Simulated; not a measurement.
# YSi2Pt2, LDA: a self-consistent calculation at fixed positions

Program: an electronic-structure code (development build), plane waves with its own PAW datasets. The cell matches entry 1538208 of the Crystallography Open Database, at 1.046 times its volume per atom.

## Input

Lengths are in Å, energies in eV and positions fractional. Keys for the starting density, mixing and convergence are left out.

```yaml
crystal:
  lattice:
    - [0.0, 4.222971, 0.0]
    - [4.222971, 0.0, 0.0]
    - [2.111485, 2.111485, -4.980295]
  atoms:
    - { symbol: "Y", position: [0.0, 0.0, 0.0] }
    - { symbol: Si, position: [0.375, 0.375, 0.25] }
    - { symbol: Si, position: [0.625, 0.625, 0.75] }
    - { symbol: Pt, position: [0.75, 0.25, 0.5] }
    - { symbol: Pt, position: [0.25, 0.75, 0.5] }
kpoints:
  mp_grid: { grid: [5, 5, 4], shift: [0.0, 0.0, 0.0] }
magnetization:
  spin_polarized: false
scf:
  occupations: { method: tetrahedron }
  lower_state_search: "off"
hamiltonian:
  pseudopotentials: { kind: paw }
  xc: lda
basis:
  ecutwfc: 420
```

## Result

- Free energy: -29458.0641 eV per cell, -5891.6128 eV per atom (its zero depends on the PAW datasets)
- Valence electrons: 55
- k-points at the start of the run: 33
- Spin: not polarised

Electrons near each atom are the smooth valence density's integral over a sphere (radii in Å: Y 1.40, Si 1.40, Pt 1.40). The spheres may overlap, only waves up to 11 Å⁻¹ are summed, and the values aren't ionic charges.

| Atom | Electrons |
|---|---|
| Y 1 | 8.80 |
| Si 2 | 3.75 |
| Si 3 | 3.75 |
| Pt 4 | 17.23 |
| Pt 5 | 17.23 |

Long-wave Fourier components of the smooth valence density, as its integral over the cell times exp(-iG·r), in electrons:

| h k l | d, Å | Re | Im |
|---|---|---|---|
| 0 0 1 | 4.980 | -21.6 | 0.00 |
| 0 1 0 | 3.888 | 4.08 | 0.00 |
| 0 1 1 | 3.888 | 4.08 | 0.00 |
| 1 0 0 | 3.888 | 4.08 | 0.00 |
| 1 0 1 | 3.888 | 4.08 | 0.00 |
| 1 -1 0 | 2.986 | -14.4 | 0.00 |
| 1 1 1 | 2.986 | -14.4 | 0.00 |
| 0 1 -1 | 2.610 | 5.25 | 0.00 |
| 1 0 -1 | 2.610 | 5.25 | 0.00 |
| 0 1 2 | 2.610 | 5.25 | 0.00 |
| 1 0 2 | 2.610 | 5.25 | 0.00 |
| 1 -1 1 | 2.561 | 22.6 | 0.00 |
| 1 -1 -1 | 2.561 | 22.6 | 0.00 |
| 1 1 0 | 2.561 | 22.6 | 0.00 |

This state isn't known to be the ground state.
